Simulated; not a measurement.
# C2Cl2O3Pb2, r2SCAN: a self-consistent calculation at fixed positions

Program: an electronic-structure code (development build), plane waves with its own PAW datasets. The cell is a crystal's, with a point defect. It was generated, and needn't be a real material.

## Input

Lengths are in Å, energies in eV and positions fractional. Keys for the starting density, mixing and convergence are left out.

```yaml
crystal:
  lattice:
    - [2.990378, 3.009375, 0.008169]
    - [3.008382, -3.027593, -0.004866]
    - [0.862232, -0.023464, -9.804694]
  atoms:
    - { symbol: C, position: [0.616997, 0.335874, 0.503079] }
    - { symbol: C, position: [0.378372, 0.63803, 0.516923] }
    - { symbol: Cl, position: [0.269846, 0.231257, 0.887659] }
    - { symbol: Cl, position: [0.740111, 0.749105, 0.095455] }
    - { symbol: O, position: [0.854936, 0.265332, 0.616712] }
    - { symbol: O, position: [0.239029, 0.661651, 0.376897] }
    - { symbol: O, position: [0.351807, 0.799283, 0.60626] }
    - { symbol: Pb, position: [0.745183, 0.749842, 0.773801] }
    - { symbol: Pb, position: [0.236474, 0.222154, 0.227225] }
kpoints:
  mp_grid: { grid: [4, 4, 2], shift: [0.0, 0.0, 0.0] }
magnetization:
  spin_polarized: false
scf:
  occupations: { method: fermi_dirac }
  lower_state_search: "off"
hamiltonian:
  pseudopotentials: { kind: paw }
  xc: r2scan
total_charge: -2
basis:
  ecutwfc: 500
```

## Result

- Free energy: -28201.8387 eV per cell, -3133.5376 eV per atom (its zero depends on the PAW datasets)
- Energy extrapolated to zero smearing: -28201.7858 eV per cell
- Valence electrons: 70
- k-points at the start of the run: 20
- Spin: not polarised

Electrons near each atom are the smooth valence density's integral over a sphere (radii in Å: C 1.06, Cl 1.28, O 0.95, Pb 1.40). The spheres may overlap, only waves up to 11 Å⁻¹ are summed, and the values aren't ionic charges.

| Atom | Electrons |
|---|---|
| C 1 | 3.71 |
| C 2 | 5.26 |
| Cl 3 | 6.27 |
| Cl 4 | 6.27 |
| O 5 | 5.62 |
| O 6 | 5.68 |
| O 7 | 6.17 |
| Pb 8 | 11.88 |
| Pb 9 | 11.85 |

Long-wave Fourier components of the smooth valence density, as its integral over the cell times exp(-iG·r), in electrons:

| h k l | d, Å | Re | Im |
|---|---|---|---|
| 0 0 1 | 9.805 | -6.55 | 4.40 |
| 0 0 2 | 4.902 | -9.13 | -5.40 |
| 0 1 0 | 4.259 | -2.80 | 3.75 |
| 1 0 0 | 4.235 | -4.25 | -4.99 |
| 0 1 1 | 4.003 | -4.42 | -1.10 |
| 1 0 1 | 3.974 | -12.9 | 2.69 |
| 0 1 -1 | 3.817 | 13.9 | -3.21 |
| 1 0 -1 | 3.808 | 19.0 | 5.53 |
| 0 1 2 | 3.324 | -4.91 | -2.11 |
| 1 0 2 | 3.302 | 2.72 | 0.26 |
| 0 0 3 | 3.268 | -6.48 | 4.84 |
| 0 1 -2 | 3.116 | -2.28 | 3.88 |
| 1 0 -2 | 3.116 | -11.0 | 0.22 |
| 1 -1 0 | 3.018 | 9.56 | 4.59 |

This state isn't known to be the ground state.
